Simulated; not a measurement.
# Co2O6BaPr, LDA: a self-consistent calculation at fixed positions

Program: an electronic-structure code (development build), plane waves with its own PAW datasets. The cell is a slab in vacuum. It was generated, and needn't be a real material.

## Input

Lengths are in Å, energies in eV and positions fractional. Keys for the starting density, mixing and convergence are left out.

```yaml
crystal:
  lattice:
    - [7.989658, 0.0, 0.0]
    - [-0.160935, 3.937972, 0.0]
    - [0.0, 0.0, 19.03430437]
  atoms:
    - { symbol: Co, position: [0.245682, 0.444273, 0.47218663] }
    - { symbol: Co, position: [0.763962, 0.535792, 0.44656216] }
    - { symbol: O, position: [0.21815, 0.449224, 0.55150112] }
    - { symbol: O, position: [0.196718, 0.037341, 0.45452975] }
    - { symbol: O, position: [0.778556, 0.582035, 0.5484871] }
    - { symbol: O, position: [0.768483, 0.03131, 0.4600676] }
    - { symbol: Ba, position: [0.030683, 0.985716, 0.55343784] }
    - { symbol: Pr, position: [0.493946, 0.956331, 0.55223676] }
    - { symbol: O, position: [0.99256, 0.462317, 0.46610413] }
    - { symbol: O, position: [0.523998, 0.545009, 0.44904142] }
kpoints:
  mp_grid: { grid: [3, 5, 1], shift: [0.0, 0.5, 0.0] }
magnetization:
  spin_polarized: false
scf:
  occupations: { method: gaussian, width: 0.0324 }
  lower_state_search: "off"
hamiltonian:
  pseudopotentials: { kind: paw }
  xc: lda
efield:
  axis: 3
  dipole_correction: true
basis:
  ecutwfc: 420
```

## Result

- Free energy: -25980.2036 eV per cell, -2598.0204 eV per atom (its zero depends on the PAW datasets)
- Energy extrapolated to zero smearing: -25980.1888 eV per cell
- Valence electrons: 93
- k-points at the start of the run: 8
- Spin: not polarised

Electrons near each atom are the smooth valence density's integral over a sphere (radii in Å: Co 1.39, O 0.95, Ba 1.40, Pr 1.40). The spheres may overlap, only waves up to 11 Å⁻¹ are summed, and the values aren't ionic charges.

| Atom | Electrons |
|---|---|
| Co 1 | 18.63 |
| Co 2 | 17.07 |
| O 3 | 5.89 |
| O 4 | 5.62 |
| O 5 | 5.46 |
| O 6 | 5.47 |
| Ba 7 | 7.61 |
| Pr 8 | 10.28 |
| O 9 | 5.53 |
| O 10 | 5.44 |

Long-wave Fourier components of the smooth valence density, as its integral over the cell times exp(-iG·r), in electrons:

| h k l | d, Å | Re | Im |
|---|---|---|---|
| 0 0 1 | 19.034 | -88.0 | -3.99 |
| 0 0 2 | 9.517 | 74.1 | 8.30 |
| 1 0 0 | 7.983 | 3.83 | -0.57 |
| 1 0 1 | 7.362 | -0.46 | 0.24 |
| 1 0 -1 | 7.362 | -7.14 | 1.81 |
| 0 0 3 | 6.345 | -54.2 | -12.9 |
| 1 0 2 | 6.116 | -2.21 | -0.76 |
| 1 0 -2 | 6.116 | 9.61 | -3.87 |
| 1 0 3 | 4.967 | 3.64 | 1.91 |
| 1 0 -3 | 4.967 | -10.7 | 6.53 |
| 0 0 4 | 4.759 | 31.9 | 17.2 |
| 1 0 4 | 4.088 | -3.59 | -3.38 |
| 1 0 -4 | 4.088 | 10.1 | -9.39 |
| 2 0 0 | 3.991 | -23.5 | -2.95 |

This state isn't known to be the ground state.
